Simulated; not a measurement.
# Si4Ni4La2, a composed functional: a self-consistent calculation at fixed positions

Program: an electronic-structure code (development build), plane waves with its own PAW datasets. The cell is a known structure type with other elements put in, then strained and with its atoms displaced. It was generated, and needn't be a real material.

## Input

Lengths are in Å, energies in eV and positions fractional. Keys for the starting density, mixing and convergence are left out.

```yaml
crystal:
  lattice:
    - [-0.034763, 4.021134, -0.052446]
    - [4.260993, -0.035523, -0.022059]
    - [2.167895, 2.125895, -9.82399]
  atoms:
    - { symbol: Si, position: [0.531133, 0.361096, 0.27256] }
    - { symbol: Si, position: [0.361838, 0.686597, 0.69335] }
    - { symbol: Ni, position: [0.937992, 0.6678, 0.571488] }
    - { symbol: Ni, position: [0.000823, 0.292873, 0.422572] }
    - { symbol: Ni, position: [0.491785, 0.150906, 0.610461] }
    - { symbol: Ni, position: [0.505841, 0.833701, 0.416436] }
    - { symbol: La, position: [0.131214, 0.934639, 0.166977] }
    - { symbol: La, position: [0.803813, 0.032833, 0.822625] }
    - { symbol: Si, position: [0.750113, 0.50841, 0.03737] }
    - { symbol: Si, position: [0.275289, 0.526417, 0.931777] }
kpoints:
  mp_grid: { grid: [3, 3, 1], shift: [0, 0, 0] }
magnetization:
  spin_polarized: false
scf:
  occupations: { method: fermi_dirac }
hamiltonian:
  pseudopotentials: { kind: paw }
  xc: { exchange: pbe, correlation: pbe, exx: { coeff: 0.288 } }
basis:
  ecutwfc: 420
```

## Result

The hybrid ran on the mesh above. Its free energy and density were then corrected to a 5×4×2 mesh, by adding the change that a PBE run showed between the two meshes.

- Free energy: -38406.8299 eV per cell, -3840.6830 eV per atom (its zero depends on the PAW datasets)
- Valence electrons: 110
- k-points at the start of the run: 5
- Spin: not polarised

Electrons near each atom are the smooth valence density's integral over a sphere (radii in Å: Si 1.40, Ni 1.38, La 1.40). The spheres may overlap, only waves up to 11 Å⁻¹ are summed, and the values aren't ionic charges.

| Atom | Electrons |
|---|---|
| Si 1 | 3.50 |
| Si 2 | 4.01 |
| Ni 3 | 17.74 |
| Ni 4 | 17.60 |
| Ni 5 | 17.99 |
| Ni 6 | 17.59 |
| La 7 | 8.25 |
| La 8 | 8.36 |
| Si 9 | 3.87 |
| Si 10 | 3.83 |

Long-wave Fourier components of the smooth valence density, as its integral over the cell times exp(-iG·r), in electrons:

| h k l | d, Å | Re | Im |
|---|---|---|---|
| 0 0 1 | 9.784 | -45.6 | 2.62 |
| 0 0 2 | 4.892 | 21.5 | -1.83 |
| 0 1 1 | 4.173 | 0.64 | 1.09 |
| 0 1 0 | 4.153 | 10.6 | 1.37 |
| 1 0 1 | 3.958 | -5.53 | -8.36 |
| 1 0 0 | 3.917 | 1.40 | 5.62 |
| 0 1 2 | 3.585 | -5.36 | 4.05 |
| 0 1 -1 | 3.549 | -2.92 | -1.37 |
| 1 0 2 | 3.464 | 3.45 | 5.09 |
| 1 0 -1 | 3.382 | 7.96 | -0.12 |
| 0 0 3 | 3.261 | -3.28 | -1.99 |
| 1 -1 0 | 2.949 | -17.2 | 0.42 |
| 1 1 1 | 2.899 | 1.82 | 0.71 |
| 0 1 3 | 2.898 | -5.15 | -10.8 |

This state isn't known to be the ground state.
